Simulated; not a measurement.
# Ba2MnTeO6, r2SCAN: a self-consistent calculation at fixed positions

Program: an electronic-structure code (development build), plane waves with its own PAW datasets. The cell is a slab in vacuum. It was generated, and needn't be a real material.

## Input

Lengths are in Å, energies in eV and positions fractional. Keys for the starting density, mixing and convergence are left out.

```yaml
crystal:
  lattice:
    - [5.965655, 0.0, 0.0]
    - [-2.935909, 5.241572, 0.0]
    - [0.0, 0.0, 20.75958584]
  atoms:
    - { symbol: Ba, position: [0.484311, 0.552015, 0.58531739] }
    - { symbol: Ba, position: [0.136474, 0.882313, 0.46709878] }
    - { symbol: Mn, position: [0.802151, 0.219165, 0.52746031] }
    - { symbol: Te, position: [0.458961, 0.543061, 0.4094494] }
    - { symbol: O, position: [0.988265, 0.572068, 0.5872016] }
    - { symbol: O, position: [0.629721, 0.387731, 0.46507324] }
    - { symbol: O, position: [0.632996, 0.858991, 0.46434027] }
    - { symbol: O, position: [0.985424, 0.044789, 0.5905506] }
    - { symbol: O, position: [0.46262, 0.039403, 0.58993321] }
    - { symbol: O, position: [0.152432, 0.392972, 0.46782259] }
kpoints:
  mp_grid: { grid: [4, 4, 1], shift: [0.5, 0.0, 0.0] }
magnetization:
  spin_polarized: true
scf:
  occupations: { method: fermi_dirac }
hamiltonian:
  pseudopotentials: { kind: paw }
  xc: r2scan
efield:
  axis: 3
  dipole_correction: true
basis:
  ecutwfc: 500
```

## Result

- Free energy: -26237.8434 eV per cell, -2623.7843 eV per atom (its zero depends on the PAW datasets)
- Energy extrapolated to zero smearing: -26237.7917 eV per cell
- Valence electrons: 87
- k-points at the start of the run: 8
- Spin: collinear
- Total spin moment of the cell: about 3.0 μB

Electrons near each atom are the smooth valence density's integral over a sphere (radii in Å: Ba 1.40, Mn 1.40, Te 1.40, O 0.95). The spheres may overlap, only waves up to 11 Å⁻¹ are summed, and the values aren't ionic charges. The spin moments are the program's own, from other spheres that don't overlap.

| Atom | Electrons | Spin moment, μB |
|---|---|---|
| Ba 1 | 7.29 | 0.01 |
| Ba 2 | 7.30 | 0.01 |
| Mn 3 | 13.89 | 3.90 |
| Te 4 | 14.25 | 0.07 |
| O 5 | 5.39 | -0.60 |
| O 6 | 5.62 | 0.03 |
| O 7 | 5.62 | 0.04 |
| O 8 | 5.36 | -0.70 |
| O 9 | 5.38 | -0.61 |
| O 10 | 5.63 | 0.03 |

Long-wave Fourier components of the smooth valence density, as the integral over the cell of the density times exp(-iG·r), in electrons:

| h k l | d, Å | Re | Im |
|---|---|---|---|
| 0 0 1 | 20.760 | -78.5 | 2.89 |
| 0 0 2 | 10.380 | 56.1 | -4.22 |
| 0 0 3 | 6.920 | -27.9 | 3.05 |
| 0 1 0 | 5.242 | -10.5 | -5.93 |
| 1 0 0 | 5.205 | -9.08 | 6.58 |
| 0 0 4 | 5.190 | 2.83 | 0.49 |
| 1 -1 0 | 5.165 | 2.43 | 11.1 |
| 0 1 1 | 5.082 | 12.2 | 13.8 |
| 0 1 -1 | 5.082 | 5.07 | -0.69 |
| 1 0 1 | 5.048 | 3.68 | 0.24 |
| 1 0 -1 | 5.048 | 10.4 | -14.4 |
| 1 -1 1 | 5.012 | 2.06 | -17.6 |
| 1 -1 -1 | 5.012 | -3.28 | -2.61 |
| 0 1 2 | 4.679 | -10.2 | -20.0 |

This state isn't known to be the ground state.
